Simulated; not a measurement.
# Mg12Sn12Sr12, r2SCAN: a self-consistent calculation at fixed positions

Program: an electronic-structure code (development build), plane waves with its own PAW datasets. The cell is a slab in vacuum. It was generated, and needn't be a real material.

## Input

Lengths are in Å, energies in eV and positions fractional. Keys for the starting density, mixing and convergence are left out.

```yaml
crystal:
  lattice:
    - [9.828933, 0.0, 0.0]
    - [-0.018037, -8.047856, 0.0]
    - [0.0, 0.0, 28.53662149]
  atoms:
    - { symbol: Mg, position: [0.053001, 0.664648, 0.34998336] }
    - { symbol: Mg, position: [0.267083, 0.655927, 0.49237977] }
    - { symbol: Mg, position: [0.519028, 0.663641, 0.64849345] }
    - { symbol: Mg, position: [0.54345, 0.817649, 0.34947706] }
    - { symbol: Mg, position: [0.802749, 0.862608, 0.50882564] }
    - { symbol: Mg, position: [0.09137, 0.841344, 0.64716735] }
    - { symbol: Mg, position: [0.785093, 0.168967, 0.41157005] }
    - { symbol: Mg, position: [0.02495, 0.119503, 0.55992139] }
    - { symbol: Mg, position: [0.257707, 0.148745, 0.70213713] }
    - { symbol: Mg, position: [0.293696, 0.342314, 0.41413512] }
    - { symbol: Mg, position: [0.528453, 0.367345, 0.54406251] }
    - { symbol: Mg, position: [0.763725, 0.351293, 0.70054681] }
    - { symbol: Sn, position: [0.020223, 0.239106, 0.35794779] }
    - { symbol: Sn, position: [0.263019, 0.27948, 0.5196415] }
    - { symbol: Sn, position: [0.502098, 0.270421, 0.66092462] }
    - { symbol: Sn, position: [0.512564, 0.188075, 0.37497495] }
    - { symbol: Sn, position: [0.784479, 0.224545, 0.51068732] }
    - { symbol: Sn, position: [0.00275, 0.227474, 0.65366215] }
    - { symbol: Sn, position: [0.802815, 0.802677, 0.39381736] }
    - { symbol: Sn, position: [0.029535, 0.77683, 0.54412964] }
    - { symbol: Sn, position: [0.260694, 0.769402, 0.69573659] }
    - { symbol: Sn, position: [0.313471, 0.747967, 0.39913888] }
    - { symbol: Sn, position: [0.563256, 0.729207, 0.53705713] }
    - { symbol: Sn, position: [0.797282, 0.71293, 0.70023332] }
    - { symbol: Sr, position: [0.343582, 0.475054, 0.3032808] }
    - { symbol: Sr, position: [0.598987, 0.478847, 0.45315604] }
    - { symbol: Sr, position: [0.840043, 0.542247, 0.59945504] }
    - { symbol: Sr, position: [0.836841, 0.008789, 0.29786287] }
    - { symbol: Sr, position: [0.104044, 0.991101, 0.4472918] }
    - { symbol: Sr, position: [0.304061, 0.936496, 0.58997099] }
    - { symbol: Sr, position: [0.246039, 0.992391, 0.31785214] }
    - { symbol: Sr, position: [0.48509, 0.023282, 0.46002789] }
    - { symbol: Sr, position: [0.713537, 0.02907, 0.61685068] }
    - { symbol: Sr, position: [0.762921, 0.462012, 0.31197362] }
    - { symbol: Sr, position: [0.959528, 0.463462, 0.45739641] }
    - { symbol: Sr, position: [0.259451, 0.503925, 0.61886374] }
kpoints:
  mp_grid: { grid: [2, 3, 1], shift: [0.0, 0.0, 0.0] }
magnetization:
  spin_polarized: false
scf:
  occupations: { method: cold, width: 0.2312 }
  lower_state_search: "off"
hamiltonian:
  pseudopotentials: { kind: paw }
  xc: r2scan
efield:
  axis: 3
  dipole_correction: true
basis:
  ecutwfc: 500
```

## Result

- Free energy: -138246.7721 eV per cell, -3840.1881 eV per atom (its zero depends on the PAW datasets)
- Energy extrapolated to zero smearing: -138246.7917 eV per cell
- Valence electrons: 408
- k-points at the start of the run: 4
- Spin: not polarised

Electrons near each atom are the smooth valence density's integral over a sphere (radii in Å: Mg 1.40, Sn 1.40, Sr 1.40). The spheres may overlap, only waves up to 11 Å⁻¹ are summed, and the values aren't ionic charges.

| Atom | Electrons |
|---|---|
| Mg 1 | 8.82 |
| Mg 2 | 8.88 |
| Mg 3 | 8.83 |
| Mg 4 | 8.91 |
| Mg 5 | 9.04 |
| Mg 6 | 9.26 |
| Mg 7 | 9.00 |
| Mg 8 | 8.99 |
| Mg 9 | 8.74 |
| Mg 10 | 8.90 |
| Mg 11 | 8.93 |
| Mg 12 | 8.80 |
| Sn 13 | 12.39 |
| Sn 14 | 12.38 |
| Sn 15 | 12.31 |
| Sn 16 | 12.46 |
| Sn 17 | 12.48 |
| Sn 18 | 12.32 |
| Sn 19 | 12.33 |
| Sn 20 | 12.53 |
| Sn 21 | 12.42 |
| Sn 22 | 12.46 |
| Sn 23 | 12.41 |
| Sn 24 | 12.14 |
| Sr 25 | 7.96 |
| Sr 26 | 8.12 |
| Sr 27 | 8.06 |
| Sr 28 | 8.03 |
| Sr 29 | 8.07 |
| Sr 30 | 8.11 |
| Sr 31 | 8.05 |
| Sr 32 | 8.14 |
| Sr 33 | 8.03 |
| Sr 34 | 7.98 |
| Sr 35 | 8.08 |
| Sr 36 | 8.10 |

Long-wave Fourier components of the smooth valence density, as its integral over the cell times exp(-iG·r), in electrons:

| h k l | d, Å | Re | Im |
|---|---|---|---|
| 0 0 1 | 28.537 | -288 | 13.0 |
| 0 0 2 | 14.268 | 51.2 | -3.47 |
| 1 0 0 | 9.829 | 4.44 | -3.06 |
| 0 0 3 | 9.512 | 80.6 | -17.0 |
| 1 0 1 | 9.293 | 2.07 | 3.67 |
| 1 0 -1 | 9.293 | -5.23 | -0.29 |
| 1 0 2 | 8.094 | -6.33 | -2.07 |
| 1 0 -2 | 8.094 | 0.24 | 7.14 |
| 0 1 0 | 8.048 | 8.88 | 0.64 |
| 0 1 1 | 7.746 | -12.8 | -5.50 |
| 0 1 -1 | 7.746 | -2.16 | 7.67 |
| 0 0 4 | 7.134 | -43.2 | 16.0 |
| 0 1 2 | 7.010 | 7.91 | 4.47 |
| 0 1 -2 | 7.010 | -1.61 | -10.3 |

This state isn't known to be the ground state.
